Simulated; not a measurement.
# Cu8WAs4, a composed functional: a self-consistent calculation at fixed positions

Program: an electronic-structure code (development build), plane waves with its own PAW datasets. The cell is a known structure type with other elements put in, at an estimated volume. It was generated, and needn't be a real material.

## Input

Lengths are in Å, energies in eV and positions fractional. Keys for the starting density, mixing and convergence are left out.

```yaml
crystal:
  lattice:
    - [0.0, 0.0, 3.795119]
    - [4.998484, -4.998484, 1.897559]
    - [4.998484, 4.998484, -1.897559]
  atoms:
    - { symbol: Cu, position: [0.3712, 0.6467, 0.3891] }
    - { symbol: Cu, position: [0.0179, 0.6109, 0.6467] }
    - { symbol: Cu, position: [0.6288, 0.3533, 0.6109] }
    - { symbol: Cu, position: [0.9821, 0.3891, 0.3533] }
    - { symbol: Cu, position: [0.672, 0.543, 0.887] }
    - { symbol: Cu, position: [0.215, 0.113, 0.543] }
    - { symbol: Cu, position: [0.328, 0.457, 0.113] }
    - { symbol: Cu, position: [0.785, 0.887, 0.457] }
    - { symbol: W, position: [0.0, 0.0, 0.0] }
    - { symbol: As, position: [0.4289, 0.8131, 0.6709] }
    - { symbol: As, position: [0.242, 0.3291, 0.8131] }
    - { symbol: As, position: [0.5711, 0.1869, 0.3291] }
    - { symbol: As, position: [0.758, 0.6709, 0.1869] }
kpoints:
  mp_grid: { grid: [5, 3, 3], shift: [0.0, 0.0, 0.0] }
magnetization:
  spin_polarized: false
scf:
  occupations: { method: fermi_dirac }
  lower_state_search: "off"
hamiltonian:
  pseudopotentials: { kind: paw }
  xc:
    exchange: { pbe: { weight: 1.0, kappa: 1.262, mu: 0.153 } }
    correlation: pbe
basis:
  ecutwfc: 420
```

## Result

- Free energy: -82372.1766 eV per cell, -6336.3213 eV per atom (its zero depends on the PAW datasets)
- Energy extrapolated to zero smearing: -82372.0472 eV per cell
- Valence electrons: 226
- k-points at the start of the run: 23
- Spin: not polarised

Electrons near each atom are the smooth valence density's integral over a sphere (radii in Å: Cu 1.40, W 1.40, As 1.40). The spheres may overlap, only waves up to 11 Å⁻¹ are summed, and the values aren't ionic charges.

| Atom | Electrons |
|---|---|
| Cu 1 | 19.11 |
| Cu 2 | 19.11 |
| Cu 3 | 19.11 |
| Cu 4 | 19.11 |
| Cu 5 | 19.04 |
| Cu 6 | 19.04 |
| Cu 7 | 19.04 |
| Cu 8 | 19.04 |
| W 9 | 11.76 |
| As 10 | 14.45 |
| As 11 | 14.45 |
| As 12 | 14.45 |
| As 13 | 14.45 |

Long-wave Fourier components of the smooth valence density, as its integral over the cell times exp(-iG·r), in electrons:

| h k l | d, Å | Re | Im |
|---|---|---|---|
| 0 1 0 | 7.069 | -46.9 | 0.00 |
| 0 0 1 | 7.069 | -46.9 | 0.00 |
| 0 1 1 | 4.998 | -16.9 | 0.00 |
| 0 1 -1 | 4.998 | -16.9 | 0.00 |
| 1 0 0 | 3.548 | -8.74 | 0.00 |
| 1 0 -1 | 3.548 | -8.74 | 0.00 |
| 1 1 0 | 3.548 | -8.74 | 0.00 |
| 1 1 -1 | 3.548 | -8.74 | 0.00 |
| 0 2 0 | 3.534 | 9.38 | 0.00 |
| 0 0 2 | 3.534 | 9.38 | 0.00 |
| 0 1 2 | 3.161 | 34.4 | 0.00 |
| 0 2 1 | 3.161 | 22.0 | 0.00 |
| 0 2 -1 | 3.161 | 34.4 | 0.00 |
| 0 1 -2 | 3.161 | 22.0 | 0.00 |

This state isn't known to be the ground state.
